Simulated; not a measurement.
# Ru4Lu2, PBE: a self-consistent calculation at fixed positions

Program: an electronic-structure code (development build), plane waves with its own PAW datasets. The cell is a known structure type with other elements put in, at an estimated volume. It was generated, and needn't be a real material.

## Input

Lengths are in Å, energies in eV and positions fractional. Keys for the starting density, mixing and convergence are left out.

```yaml
crystal:
  lattice:
    - [0.0, 3.718175, 3.718175]
    - [3.718175, 0.0, 3.718175]
    - [3.718175, 3.718175, 0.0]
  atoms:
    - { symbol: Ru, position: [0.625, 0.625, 0.625] }
    - { symbol: Ru, position: [0.125, 0.625, 0.625] }
    - { symbol: Ru, position: [0.625, 0.625, 0.125] }
    - { symbol: Ru, position: [0.625, 0.125, 0.625] }
    - { symbol: Lu, position: [0.0, 0.0, 0.0] }
    - { symbol: Lu, position: [0.25, 0.25, 0.25] }
kpoints:
  mp_grid: { grid: [4, 4, 4], shift: [0.0, 0.0, 0.0] }
magnetization:
  spin_polarized: false
scf:
  occupations: { method: fermi_dirac }
  lower_state_search: "off"
hamiltonian:
  pseudopotentials: { kind: paw }
  xc: pbe
basis:
  ecutwfc: 420
```

## Result

- Free energy: -52981.5073 eV per cell, -8830.2512 eV per atom (its zero depends on the PAW datasets)
- Energy extrapolated to zero smearing: -52981.3777 eV per cell
- Valence electrons: 114
- k-points at the start of the run: 8
- Spin: not polarised

Electrons near each atom are the smooth valence density's integral over a sphere (radii in Å: Ru 1.40, Lu 1.40). The spheres may overlap, only waves up to 11 Å⁻¹ are summed, and the values aren't ionic charges.

| Atom | Electrons |
|---|---|
| Ru 1 | 15.33 |
| Ru 2 | 15.33 |
| Ru 3 | 15.33 |
| Ru 4 | 15.33 |
| Lu 5 | 23.00 |
| Lu 6 | 23.00 |

Long-wave Fourier components of the smooth valence density, as the integral over the cell of the density times exp(-iG·r), in electrons:

| h k l | d, Å | Re | Im |
|---|---|---|---|
| 0 0 1 | 4.293 | 2.88 | -2.88 |
| 0 1 0 | 4.293 | 2.88 | -2.88 |
| 1 0 0 | 4.293 | 2.88 | -2.88 |
| 1 1 1 | 4.293 | 2.88 | 2.88 |
| 0 1 -1 | 2.629 | 31.5 | 0.00 |
| 1 0 -1 | 2.629 | 31.5 | 0.00 |
| 1 1 2 | 2.629 | 31.5 | 0.00 |
| 1 2 1 | 2.629 | 31.5 | 0.00 |
| 1 -1 0 | 2.629 | 31.5 | 0.00 |
| 2 1 1 | 2.629 | 31.5 | 0.00 |
| 0 1 2 | 2.242 | 23.7 | 23.7 |
| 0 2 1 | 2.242 | 23.7 | 23.7 |
| 1 0 2 | 2.242 | 23.7 | 23.7 |
| 1 1 -1 | 2.242 | 23.7 | -23.7 |

This state isn't known to be the ground state.
